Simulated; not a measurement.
# S6Au2Tl2, a composed functional: a self-consistent calculation at fixed positions

Program: an electronic-structure code (development build), plane waves with its own PAW datasets. The cell is a known structure type with other elements put in, at an estimated volume, with no exact symmetry. It was generated, and needn't be a real material.

## Input

Lengths are in Å, energies in eV and positions fractional. Keys for the starting density, mixing and convergence are left out.

```yaml
crystal:
  lattice:
    - [-0.04074364, 7.1212235, -0.03250222]
    - [4.0234179, -3.60532491, 4.60232431]
    - [4.00574133, 3.55843281, -4.62261164]
  atoms:
    - { symbol: S, position: [0.506427, 0.310426, 0.300189] }
    - { symbol: S, position: [0.499207, 0.709526, 0.701327] }
    - { symbol: Au, position: [0.333554, 0.351673, 0.683595] }
    - { symbol: Au, position: [0.679349, 0.660403, 0.308693] }
    - { symbol: Tl, position: [0.012242, 0.74034, 0.726945] }
    - { symbol: Tl, position: [0.990697, 0.258458, 0.276053] }
    - { symbol: S, position: [0.464163, 0.214742, 0.769422] }
    - { symbol: S, position: [0.986527, 0.21556, 0.762651] }
    - { symbol: S, position: [0.523423, 0.767079, 0.228701] }
    - { symbol: S, position: [0.009676, 0.779967, 0.230403] }
kpoints:
  mp_grid: { grid: [3, 3, 3], shift: [0.0, 0.0, 0.5] }
magnetization:
  spin_polarized: false
scf:
  occupations: { method: gaussian, width: 0.1981 }
  lower_state_search: "off"
hamiltonian:
  pseudopotentials: { kind: paw }
  xc: { exchange: rpw86, correlation: lyp }
basis:
  ecutwfc: 420
```

## Result

- Free energy: -54946.5708 eV per cell, -5494.6571 eV per atom (its zero depends on the PAW datasets)
- Energy extrapolated to zero smearing: -54946.4866 eV per cell
- Valence electrons: 100
- k-points at the start of the run: 14
- Spin: not polarised

Electrons near each atom are the smooth valence density's integral over a sphere (radii in Å: S 1.32, Au 1.40, Tl 1.40). The spheres may overlap, only waves up to 11 Å⁻¹ are summed, and the values aren't ionic charges.

| Atom | Electrons |
|---|---|
| S 1 | 5.56 |
| S 2 | 5.46 |
| Au 3 | 18.86 |
| Au 4 | 19.11 |
| Tl 5 | 11.10 |
| Tl 6 | 11.10 |
| S 7 | 5.61 |
| S 8 | 5.75 |
| S 9 | 5.74 |
| S 10 | 6.10 |

Long-wave Fourier components of the smooth valence density, as its integral over the cell times exp(-iG·r), in electrons:

| h k l | d, Å | Re | Im |
|---|---|---|---|
| 0 0 1 | 6.062 | -16.6 | -0.19 |
| 0 1 0 | 6.032 | -19.2 | 1.01 |
| 1 -1 1 | 5.654 | -4.10 | -1.47 |
| 1 0 0 | 5.604 | -3.54 | 0.32 |
| 1 -1 0 | 5.358 | 33.1 | 0.09 |
| 1 0 1 | 5.297 | 33.5 | -0.51 |
| 0 1 -1 | 4.596 | -5.34 | 0.44 |
| 0 1 1 | 4.014 | 19.2 | 0.86 |
| 2 -1 1 | 3.560 | 35.3 | -1.26 |
| 1 -2 1 | 3.495 | -11.0 | -0.61 |
| 1 -1 2 | 3.489 | -17.5 | -0.67 |
| 1 0 -1 | 3.482 | -19.1 | 0.96 |
| 1 1 0 | 3.454 | -10.2 | 0.59 |
| 1 -2 0 | 3.283 | -26.0 | -0.17 |

This state isn't known to be the ground state.
